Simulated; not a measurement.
# Pt2Mo2N4Rb3H6, PBE: a self-consistent calculation at fixed positions

Program: an electronic-structure code (development build), plane waves with its own PAW datasets. The cell is a stack of two films. It was generated, and needn't be a real material.

## Input

Lengths are in Å, energies in eV and positions fractional. Keys for the starting density, mixing and convergence are left out.

```yaml
crystal:
  lattice:
    - [3.604877, -0.035109, 0.010975]
    - [-1.832841, 3.107887, -0.012297]
    - [0.068094, -0.048783, 22.099708]
  atoms:
    - { symbol: Pt, position: [0.110292, 0.614868, 0.022541] }
    - { symbol: Pt, position: [0.129601, 0.597947, 0.186514] }
    - { symbol: Mo, position: [0.456106, 0.266833, 0.267397] }
    - { symbol: Mo, position: [0.80377, 0.950376, 0.102514] }
    - { symbol: "N", position: [0.455119, 0.274262, 0.069178] }
    - { symbol: "N", position: [0.782669, 0.931538, 0.231989] }
    - { symbol: "N", position: [0.463737, 0.280695, 0.141793] }
    - { symbol: "N", position: [0.782008, 0.926947, 0.305933] }
    - { symbol: Rb, position: [0.905839, 0.737884, 0.441932] }
    - { symbol: Rb, position: [0.585304, 0.066378, 0.653631] }
    - { symbol: Rb, position: [0.263185, 0.419967, 0.867498] }
    - { symbol: H, position: [0.580528, 0.081339, 0.492391] }
    - { symbol: H, position: [0.231747, 0.40494, 0.706989] }
    - { symbol: H, position: [0.918799, 0.756919, 0.919985] }
    - { symbol: H, position: [0.241898, 0.405562, 0.387518] }
    - { symbol: H, position: [0.919886, 0.759798, 0.599882] }
    - { symbol: H, position: [0.594889, 0.078997, 0.813418] }
kpoints:
  mp_grid: { grid: [6, 6, 1], shift: [0.0, 0.5, 0.0] }
magnetization:
  spin_polarized: false
scf:
  occupations: { method: fermi_dirac }
  lower_state_search: "off"
hamiltonian:
  pseudopotentials: { kind: paw }
  xc: pbe
basis:
  ecutwfc: 420
```

## Result

- Free energy: -46373.3632 eV per cell, -2727.8449 eV per atom (its zero depends on the PAW datasets)
- Energy extrapolated to zero smearing: -46373.1883 eV per cell
- Valence electrons: 117
- k-points at the start of the run: 18
- Spin: not polarised

Electrons near each atom are the smooth valence density's integral over a sphere (radii in Å: Pt 1.40, Mo 1.40, N 1.02, Rb 1.40, H 0.66). The spheres may overlap, only waves up to 11 Å⁻¹ are summed, and the values aren't ionic charges.

| Atom | Electrons |
|---|---|
| Pt 1 | 16.91 |
| Pt 2 | 17.35 |
| Mo 3 | 12.74 |
| Mo 4 | 12.98 |
| N 5 | 4.94 |
| N 6 | 4.94 |
| N 7 | 4.96 |
| N 8 | 4.75 |
| Rb 9 | 7.57 |
| Rb 10 | 7.56 |
| Rb 11 | 7.57 |
| H 12 | 0.59 |
| H 13 | 0.58 |
| H 14 | 0.58 |
| H 15 | 0.57 |
| H 16 | 0.58 |
| H 17 | 0.59 |

Long-wave Fourier components of the smooth valence density, as its integral over the cell times exp(-iG·r), in electrons:

| h k l | d, Å | Re | Im |
|---|---|---|---|
| 0 0 1 | 22.099 | 31.6 | -43.5 |
| 0 0 2 | 11.050 | -8.07 | -26.2 |
| 0 0 3 | 7.366 | -3.65 | -1.01 |
| 0 0 4 | 5.525 | 1.36 | 1.83 |
| 0 0 5 | 4.420 | 0.48 | -29.8 |
| 0 0 6 | 3.683 | 4.20 | -3.15 |
| 0 0 7 | 3.157 | 8.56 | -8.97 |
| 1 -1 0 | 3.140 | -7.37 | 0.62 |
| 1 -1 1 | 3.112 | -12.0 | 3.71 |
| 1 -1 -1 | 3.106 | -3.90 | 8.61 |
| 0 1 0 | 3.090 | -5.77 | 5.07 |
| 1 0 0 | 3.087 | 5.80 | -4.62 |
| 0 1 -1 | 3.062 | -15.1 | 1.70 |
| 1 0 1 | 3.059 | 9.10 | -15.9 |

This state isn't known to be the ground state.
